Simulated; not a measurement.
# Ru2Si2Ho, a composed functional: a self-consistent calculation at fixed positions

Program: an electronic-structure code (development build), plane waves with its own PAW datasets. The cell matches entry 1538184 of the Crystallography Open Database, at 1.014 times its volume per atom.

## Input

Lengths are in Å, energies in eV and positions fractional. Keys for the starting density, mixing and convergence are left out.

```yaml
crystal:
  lattice:
    - [0.0, 4.167261, 0.0]
    - [4.167261, 0.0, 0.0]
    - [2.083631, 2.083631, -4.779763]
  atoms:
    - { symbol: Ru, position: [0.75, 0.25, 0.5] }
    - { symbol: Ru, position: [0.25, 0.75, 0.5] }
    - { symbol: Si, position: [0.369, 0.369, 0.262] }
    - { symbol: Si, position: [0.631, 0.631, 0.738] }
    - { symbol: Ho, position: [0.0, 0.0, 0.0] }
kpoints:
  mp_grid: { grid: [5, 5, 4], shift: [0.0, 0.0, 0.5] }
magnetization:
  spin_polarized: false
scf:
  occupations: { method: fermi_dirac, width: 0.0592 }
hamiltonian:
  pseudopotentials: { kind: paw }
  xc: { exchange: r2scan, correlation: pbe }
basis:
  ecutwfc: 500
```

## Result

- Free energy: -24388.6937 eV per cell, -4877.7387 eV per atom (its zero depends on the PAW datasets)
- Energy extrapolated to zero smearing: -24388.5882 eV per cell
- Valence electrons: 61
- k-points at the start of the run: 50 (the crystal's symmetry wasn't imposed)
- Spin: not polarised

Electrons near each atom are the smooth valence density's integral over a sphere (radii in Å: Ru 1.40, Si 1.40, Ho 1.40). The spheres may overlap, only waves up to 11 Å⁻¹ are summed, and the values aren't ionic charges.

| Atom | Electrons |
|---|---|
| Ru 1 | 15.50 |
| Ru 2 | 15.50 |
| Si 3 | 4.01 |
| Si 4 | 4.01 |
| Ho 5 | 18.84 |

Long-wave Fourier components of the smooth valence density, as its integral over the cell times exp(-iG·r), in electrons:

| h k l | d, Å | Re | Im |
|---|---|---|---|
| 0 0 1 | 4.780 | -9.35 | 0.00 |
| 0 1 1 | 3.820 | 13.1 | 0.00 |
| 1 0 1 | 3.820 | 13.1 | 0.00 |
| 0 1 0 | 3.820 | 13.1 | 0.00 |
| 1 0 0 | 3.820 | 13.1 | 0.00 |
| 1 -1 0 | 2.947 | -3.66 | 0.00 |
| 1 1 1 | 2.947 | -3.66 | 0.00 |
| 0 1 2 | 2.531 | 12.8 | 0.00 |
| 1 0 2 | 2.531 | 12.8 | 0.00 |
| 0 1 -1 | 2.531 | 12.8 | 0.00 |
| 1 0 -1 | 2.531 | 12.8 | 0.00 |
| 1 1 2 | 2.508 | 27.7 | 0.00 |
| 1 -1 1 | 2.508 | 27.7 | 0.00 |
| 1 -1 -1 | 2.508 | 27.7 | 0.00 |

This state isn't known to be the ground state.
